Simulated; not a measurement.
# I2Cu2, r2SCAN: a self-consistent calculation at fixed positions

Program: an electronic-structure code (development build), plane waves with its own PAW datasets. The cell is strained, with displaced atoms. It was generated, and needn't be a real material.

## Input

Lengths are in Å, energies in eV and positions fractional. Keys for the starting density, mixing and convergence are left out.

```yaml
crystal:
  lattice:
    - [-3.095356, 0.010626, 3.110034]
    - [3.089424, -0.004714, 3.104102]
    - [-0.01534, 6.312517, 0.005912]
  atoms:
    - { symbol: I, position: [0.993562, 0.497717, 0.236374] }
    - { symbol: I, position: [0.491857, 0.002938, 0.760785] }
    - { symbol: Cu, position: [0.994578, 0.992929, 0.01145] }
    - { symbol: Cu, position: [0.48066, 0.514477, 0.48746] }
kpoints:
  mp_grid: { grid: [4, 4, 3], shift: [0.0, 0.5, 0.5] }
magnetization:
  spin_polarized: false
scf:
  occupations: { method: fermi_dirac }
  lower_state_search: "off"
hamiltonian:
  pseudopotentials: { kind: paw }
  xc: r2scan
basis:
  ecutwfc: 500
```

## Result

- Free energy: -28319.0956 eV per cell, -7079.7739 eV per atom (its zero depends on the PAW datasets)
- Energy extrapolated to zero smearing: -28319.0956 eV per cell
- Valence electrons: 72
- k-points at the start of the run: 24
- Spin: not polarised

Electrons near each atom are the smooth valence density's integral over a sphere (radii in Å: I 1.40, Cu 1.40). The spheres may overlap, only waves up to 11 Å⁻¹ are summed, and the values aren't ionic charges.

| Atom | Electrons |
|---|---|
| I 1 | 15.12 |
| I 2 | 15.06 |
| Cu 3 | 18.39 |
| Cu 4 | 18.25 |

Long-wave Fourier components of the smooth valence density, as its integral over the cell times exp(-iG·r), in electrons:

| h k l | d, Å | Re | Im |
|---|---|---|---|
| 0 0 1 | 6.312 | 2.29 | -2.63 |
| 1 0 0 | 4.388 | 0.11 | -1.59 |
| 0 1 0 | 4.379 | 0.07 | 1.82 |
| 1 0 1 | 3.611 | 32.3 | -20.6 |
| 0 1 -1 | 3.602 | 30.7 | -24.0 |
| 1 0 -1 | 3.595 | 30.3 | 25.4 |
| 0 1 1 | 3.595 | 31.1 | 22.4 |
| 0 0 2 | 3.156 | 8.69 | -0.17 |
| 1 1 0 | 3.107 | 8.83 | 0.71 |
| 1 -1 0 | 3.092 | 8.58 | 1.98 |
| 1 1 1 | 2.790 | -1.57 | -1.55 |
| 1 1 -1 | 2.786 | -1.39 | 2.76 |
| 1 -1 1 | 2.782 | -0.49 | -5.29 |
| 1 -1 -1 | 2.772 | -1.75 | -1.08 |

This state isn't known to be the ground state.
